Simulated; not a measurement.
# PdMn, a composed functional: a self-consistent calculation at fixed positions

Program: an electronic-structure code (development build), plane waves with its own PAW datasets. The cell matches entry 1522069 of the Crystallography Open Database, at 0.990 times its volume per atom.

## Input

Lengths are in Å, energies in eV and positions fractional. Keys for the starting density, mixing and convergence are left out.

```yaml
crystal:
  lattice:
    - [2.723848, 0.0, 0.0]
    - [0.0, 2.723848, 0.0]
    - [0.0, 0.0, 2.723848]
  atoms:
    - { symbol: Pd, position: [0.5, 0.5, 0.5] }
    - { symbol: Mn, position: [0.0, 0.0, 0.0] }
kpoints:
  mp_grid: { grid: [4, 4, 4], shift: [0, 0, 0] }
magnetization:
  spin_polarized: false
scf:
  occupations: { method: fermi_dirac }
hamiltonian:
  pseudopotentials: { kind: paw }
  xc:
    exchange: pbe
    correlation: pbe
    exx: { coeff: 0.278, omega: 0.29 }
basis:
  ecutwfc: 420
```

## Result

The hybrid ran on the mesh above. Its free energy and density were then corrected to a 7×7×7 mesh, by adding the change that a PBE run showed between the two meshes.

- Free energy: -10868.5709 eV per cell, -5434.2855 eV per atom (its zero depends on the PAW datasets)
- Valence electrons: 33
- k-points at the start of the run: 10
- Spin: not polarised

Electrons near each atom are the smooth valence density's integral over a sphere (radii in Å: Pd 1.40, Mn 1.40). The spheres may overlap, only waves up to 11 Å⁻¹ are summed, and the values aren't ionic charges.

| Atom | Electrons |
|---|---|
| Pd 1 | 18.42 |
| Mn 2 | 15.86 |

Long-wave Fourier components of the smooth valence density, as its integral over the cell times exp(-iG·r), in electrons:

| h k l | d, Å | Re | Im |
|---|---|---|---|
| 0 0 1 | 2.724 | -0.93 | 0.00 |
| 0 1 0 | 2.724 | -0.93 | 0.00 |
| 1 0 0 | 2.724 | -0.93 | 0.00 |
| 0 1 1 | 1.926 | 14.1 | 0.00 |
| 0 1 -1 | 1.926 | 14.1 | 0.00 |
| 1 0 1 | 1.926 | 14.1 | 0.00 |
| 1 0 -1 | 1.926 | 14.1 | 0.00 |
| 1 1 0 | 1.926 | 14.1 | 0.00 |
| 1 -1 0 | 1.926 | 14.1 | 0.00 |
| 1 1 1 | 1.573 | 0.83 | 0.00 |
| 1 1 -1 | 1.573 | 0.83 | 0.00 |
| 1 -1 1 | 1.573 | 0.83 | 0.00 |
| 1 -1 -1 | 1.573 | 0.83 | 0.00 |
| 0 0 2 | 1.362 | 7.66 | 0.00 |

A later search on this cell and these settings reached a state 27 meV per atom lower, so the state above isn't the ground state.
